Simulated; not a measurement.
# Rb2Cl6Pb, PBE: a self-consistent calculation at fixed positions

Program: an electronic-structure code (development build), plane waves with its own PAW datasets. The cell is a crystal's, with a point defect. It was generated, and needn't be a real material.

## Input

Lengths are in Å, energies in eV and positions fractional. Keys for the starting density, mixing and convergence are left out.

```yaml
crystal:
  lattice:
    - [0.000107, 5.249376, 5.24941]
    - [5.2493, 3.7e-05, 5.24948]
    - [5.24917, 5.249316, 0.000167]
  atoms:
    - { symbol: Rb, position: [0.253058, 0.214377, 0.292568] }
    - { symbol: Rb, position: [0.720989, 0.77595, 0.773497] }
    - { symbol: Cl, position: [0.965176, 0.003592, 0.990227] }
    - { symbol: Cl, position: [0.756771, 0.267156, 0.234843] }
    - { symbol: Cl, position: [0.253564, 0.720958, 0.281186] }
    - { symbol: Cl, position: [0.292392, 0.736949, 0.765381] }
    - { symbol: Cl, position: [0.776094, 0.263075, 0.725153] }
    - { symbol: Pb, position: [0.282067, 0.266879, 0.739975] }
    - { symbol: Cl, position: [0.737275, 0.719176, 0.228066] }
kpoints:
  mp_grid: { grid: [3, 3, 3], shift: [0.0, 0.0, 0.0] }
magnetization:
  spin_polarized: false
scf:
  occupations: { method: fermi_dirac }
  lower_state_search: "off"
hamiltonian:
  pseudopotentials: { kind: paw }
  xc: pbe
basis:
  ecutwfc: 420
```

## Result

- Free energy: -24923.4751 eV per cell, -2769.2750 eV per atom (its zero depends on the PAW datasets)
- Energy extrapolated to zero smearing: -24923.3434 eV per cell
- Valence electrons: 74
- k-points at the start of the run: 14
- Spin: not polarised

Electrons near each atom are the smooth valence density's integral over a sphere (radii in Å: Rb 1.40, Cl 1.28, Pb 1.40). The spheres may overlap, only waves up to 11 Å⁻¹ are summed, and the values aren't ionic charges.

| Atom | Electrons |
|---|---|
| Rb 1 | 7.43 |
| Rb 2 | 7.44 |
| Cl 3 | 6.00 |
| Cl 4 | 6.07 |
| Cl 5 | 6.08 |
| Cl 6 | 6.09 |
| Cl 7 | 6.09 |
| Pb 8 | 11.69 |
| Cl 9 | 6.10 |

Long-wave Fourier components of the smooth valence density, as the integral over the cell of the density times exp(-iG·r), in electrons:

| h k l | d, Å | Re | Im |
|---|---|---|---|
| 1 1 1 | 6.061 | 1.66 | -4.22 |
| 0 1 0 | 6.061 | 3.42 | -5.30 |
| 1 0 0 | 6.061 | 1.01 | -3.86 |
| 0 0 1 | 6.061 | 4.11 | 5.78 |
| 1 1 0 | 5.249 | -0.96 | -1.09 |
| 1 0 1 | 5.249 | 8.38 | 2.45 |
| 0 1 1 | 5.249 | 8.75 | 4.44 |
| 2 1 1 | 3.712 | 1.76 | 2.04 |
| 1 2 1 | 3.712 | 2.24 | 2.24 |
| 0 1 -1 | 3.712 | 1.09 | 2.44 |
| 1 -1 0 | 3.712 | 9.97 | 2.76 |
| 1 1 2 | 3.712 | 9.16 | 1.21 |
| 1 0 -1 | 3.712 | 0.94 | 7.03 |
| 2 2 1 | 3.166 | 13.5 | 4.59 |

This state isn't known to be the ground state.
